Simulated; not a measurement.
# Br2Pt4, PBE with spin-orbit coupling: a self-consistent calculation at fixed positions

Program: an electronic-structure code (development build), plane waves with its own PAW datasets. The cell is a known structure type with other elements put in, at an estimated volume, with no exact symmetry. It was generated, and needn't be a real material.

## Input

Lengths are in Å, energies in eV and positions fractional. Keys for the starting density, mixing and convergence are left out.

```yaml
crystal:
  lattice:
    - [-0.04917733, 3.81612784, 3.80166793]
    - [3.68955273, 0.16868273, 3.58380887]
    - [3.82354673, 3.73226277, 0.03468874]
  atoms:
    - { symbol: Br, position: [0.980452, 0.005681, 0.969639] }
    - { symbol: Br, position: [0.282458, 0.252049, 0.228467] }
    - { symbol: Pt, position: [0.632872, 0.62904, 0.635549] }
    - { symbol: Pt, position: [0.172876, 0.639994, 0.598489] }
    - { symbol: Pt, position: [0.608866, 0.608742, 0.11069] }
    - { symbol: Pt, position: [0.631635, 0.122226, 0.632332] }
kpoints:
  mp_grid: { grid: [4, 5, 4], shift: [0.0, 0.0, 0.0] }
magnetization:
  noncollinear: true
  spin_orbit: true
scf:
  occupations: { method: cold, width: 0.0152 }
hamiltonian:
  pseudopotentials: { kind: paw_fr }
  xc: pbe
basis:
  ecutwfc: 420
```

## Result

- Free energy: -55791.9417 eV per cell, -9298.6570 eV per atom (its zero depends on the PAW datasets)
- Energy extrapolated to zero smearing: -55791.9417 eV per cell
- Valence electrons: 86
- k-points at the start of the run: 42
- Spin: spinor wavefunctions, with every site's spin moment under 0.01 μB

Electrons near each atom are the smooth valence density's integral over a sphere (radii in Å: Br 1.40, Pt 1.40). The spheres may overlap, only waves up to 11 Å⁻¹ are summed, and the values aren't ionic charges.

| Atom | Electrons |
|---|---|
| Br 1 | 6.02 |
| Br 2 | 6.04 |
| Pt 3 | 17.18 |
| Pt 4 | 17.07 |
| Pt 5 | 17.22 |
| Pt 6 | 17.26 |

Long-wave Fourier components of the smooth valence density, as its integral over the cell times exp(-iG·r), in electrons:

| h k l | d, Å | Re | Im |
|---|---|---|---|
| 1 0 0 | 4.424 | -19.7 | 13.3 |
| 1 1 1 | 4.348 | -13.1 | -14.7 |
| 0 0 1 | 4.287 | -14.1 | 16.2 |
| 0 1 0 | 4.087 | -14.4 | 14.9 |
| 0 1 1 | 3.777 | -2.35 | 0.00 |
| 1 0 1 | 3.683 | -3.46 | 1.16 |
| 1 1 0 | 3.666 | 6.84 | 0.45 |
| 1 0 -1 | 2.699 | 5.25 | 3.66 |
| 2 1 1 | 2.693 | 4.87 | 9.68 |
| 1 1 2 | 2.671 | 4.89 | -2.18 |
| 1 -1 0 | 2.604 | 4.18 | 2.24 |
| 1 2 1 | 2.567 | 2.86 | 2.93 |
| 0 1 -1 | 2.512 | 3.41 | -3.29 |
| 0 1 2 | 2.299 | 9.34 | 15.1 |

This state isn't known to be the ground state.
